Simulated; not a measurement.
# Lu4Sn4Rh4, a composed functional: a self-consistent calculation at fixed positions

Program: an electronic-structure code (development build), plane waves with its own PAW datasets. The cell is a known structure type with other elements put in, at an estimated volume. It was generated, and needn't be a real material.

## Input

Lengths are in Å, energies in eV and positions fractional. Keys for the starting density, mixing and convergence are left out.

```yaml
crystal:
  lattice:
    - [6.968136, 0.0, 0.0]
    - [0.0, 4.170182, 0.0]
    - [0.0, 0.0, 8.562036]
  atoms:
    - { symbol: Lu, position: [0.03837, 0.25, 0.82488] }
    - { symbol: Lu, position: [0.46163, 0.75, 0.32488] }
    - { symbol: Lu, position: [0.53837, 0.25, 0.67512] }
    - { symbol: Lu, position: [0.96163, 0.75, 0.17512] }
    - { symbol: Sn, position: [0.14215, 0.25, 0.44103] }
    - { symbol: Sn, position: [0.35785, 0.75, 0.94103] }
    - { symbol: Sn, position: [0.64215, 0.25, 0.05897] }
    - { symbol: Sn, position: [0.85785, 0.75, 0.55897] }
    - { symbol: Rh, position: [0.74589, 0.25, 0.36541] }
    - { symbol: Rh, position: [0.75411, 0.75, 0.86541] }
    - { symbol: Rh, position: [0.24589, 0.25, 0.13459] }
    - { symbol: Rh, position: [0.25411, 0.75, 0.63459] }
kpoints:
  mp_grid: { grid: [3, 4, 2], shift: [0.0, 0.0, 0.5] }
magnetization:
  spin_polarized: false
scf:
  occupations: { method: fermi_dirac }
  lower_state_search: "off"
hamiltonian:
  pseudopotentials: { kind: paw }
  xc: { exchange: pbe, correlation: lda }
basis:
  ecutwfc: 420
```

## Result

- Free energy: -109406.7641 eV per cell, -9117.2303 eV per atom (its zero depends on the PAW datasets)
- Energy extrapolated to zero smearing: -109406.6422 eV per cell
- Valence electrons: 224
- k-points at the start of the run: 6
- Spin: not polarised

Electrons near each atom are the smooth valence density's integral over a sphere (radii in Å: Lu 1.40, Sn 1.40, Rh 1.40). The spheres may overlap, only waves up to 11 Å⁻¹ are summed, and the values aren't ionic charges.

| Atom | Electrons |
|---|---|
| Lu 1 | 22.91 |
| Lu 2 | 22.91 |
| Lu 3 | 22.91 |
| Lu 4 | 22.91 |
| Sn 5 | 12.46 |
| Sn 6 | 12.46 |
| Sn 7 | 12.46 |
| Sn 8 | 12.46 |
| Rh 9 | 16.41 |
| Rh 10 | 16.41 |
| Rh 11 | 16.41 |
| Rh 12 | 16.41 |

Long-wave Fourier components of the smooth valence density, as its integral over the cell times exp(-iG·r), in electrons:

| h k l | d, Å | Re | Im |
|---|---|---|---|
| 1 0 1 | 5.404 | 12.4 | 0.00 |
| 1 0 -1 | 5.404 | 12.4 | 0.00 |
| 0 0 2 | 4.281 | -23.5 | 0.00 |
| 0 1 1 | 3.749 | 16.7 | 0.00 |
| 0 1 -1 | 3.749 | -16.7 | 0.00 |
| 1 0 2 | 3.648 | -14.8 | 0.00 |
| 1 0 -2 | 3.648 | 14.8 | 0.00 |
| 2 0 0 | 3.484 | 9.53 | 0.00 |
| 1 1 1 | 3.302 | -13.0 | 0.00 |
| 1 1 -1 | 3.302 | -13.0 | 0.00 |
| 1 -1 1 | 3.302 | 13.0 | 0.00 |
| 1 -1 -1 | 3.302 | 13.0 | 0.00 |
| 2 0 1 | 3.227 | 15.4 | 0.00 |
| 2 0 -1 | 3.227 | -15.4 | 0.00 |

This state isn't known to be the ground state.
